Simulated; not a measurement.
# Cl5HfTe4, r2SCAN: a self-consistent calculation at fixed positions

Program: an electronic-structure code (development build), plane waves with its own PAW datasets. The cell is a crystal's, with a point defect. It was generated, and needn't be a real material.

## Input

Lengths are in Å, energies in eV and positions fractional. Keys for the starting density, mixing and convergence are left out.

```yaml
crystal:
  lattice:
    - [6.921899, 0.163679, 0.128963]
    - [0.804269, 7.038617, 0.273036]
    - [2.17569, 2.40592, 7.045919]
  atoms:
    - { symbol: Cl, position: [0.121376, 0.650687, 0.106093] }
    - { symbol: Cl, position: [0.894667, 0.328114, 0.876011] }
    - { symbol: Hf, position: [0.981166, 0.001387, 0.991051] }
    - { symbol: Cl, position: [0.205068, 0.030304, 0.704163] }
    - { symbol: Cl, position: [0.761555, 0.0009, 0.274639] }
    - { symbol: Cl, position: [0.746677, 0.87402, 0.897525] }
    - { symbol: Te, position: [0.490324, 0.434239, 0.318716] }
    - { symbol: Te, position: [0.506368, 0.599337, 0.70796] }
    - { symbol: Te, position: [0.251847, 0.648629, 0.481981] }
    - { symbol: Te, position: [0.715612, 0.305363, 0.563115] }
kpoints:
  mp_grid: { grid: [3, 3, 3], shift: [0.5, 0.0, 0.0] }
magnetization:
  spin_polarized: false
scf:
  occupations: { method: fermi_dirac }
  lower_state_search: "off"
hamiltonian:
  pseudopotentials: { kind: paw }
  xc: r2scan
basis:
  ecutwfc: 500
```

## Result

- Free energy: -49138.5644 eV per cell, -4913.8564 eV per atom (its zero depends on the PAW datasets)
- Energy extrapolated to zero smearing: -49138.5011 eV per cell
- Valence electrons: 125
- k-points at the start of the run: 14
- Spin: not polarised

Electrons near each atom are the smooth valence density's integral over a sphere (radii in Å: Cl 1.28, Hf 1.40, Te 1.40). The spheres may overlap, only waves up to 11 Å⁻¹ are summed, and the values aren't ionic charges.

| Atom | Electrons |
|---|---|
| Cl 1 | 6.25 |
| Cl 2 | 6.39 |
| Hf 3 | 24.37 |
| Cl 4 | 6.37 |
| Cl 5 | 6.35 |
| Cl 6 | 6.27 |
| Te 7 | 14.20 |
| Te 8 | 14.00 |
| Te 9 | 14.15 |
| Te 10 | 14.05 |

Long-wave Fourier components of the smooth valence density, as its integral over the cell times exp(-iG·r), in electrons:

| h k l | d, Å | Re | Im |
|---|---|---|---|
| 0 0 1 | 6.913 | -1.73 | 10.0 |
| 1 0 0 | 6.594 | 3.29 | 8.06 |
| 0 1 0 | 6.571 | -4.00 | 3.24 |
| 0 1 1 | 5.918 | 37.9 | 8.27 |
| 1 0 1 | 5.605 | 34.8 | 9.95 |
| 1 1 1 | 5.114 | 20.1 | 2.70 |
| 1 1 0 | 4.717 | 63.1 | 9.88 |
| 1 -1 0 | 4.594 | 19.1 | 11.6 |
| 1 0 -1 | 4.225 | 40.6 | 6.84 |
| 0 1 -1 | 4.096 | 35.6 | 0.91 |
| 1 -1 -1 | 3.926 | 27.7 | 3.71 |
| 1 -1 1 | 3.733 | 23.3 | 6.56 |
| 1 1 2 | 3.691 | 12.5 | 7.81 |
| 0 1 2 | 3.632 | 17.7 | 3.73 |

This state isn't known to be the ground state.
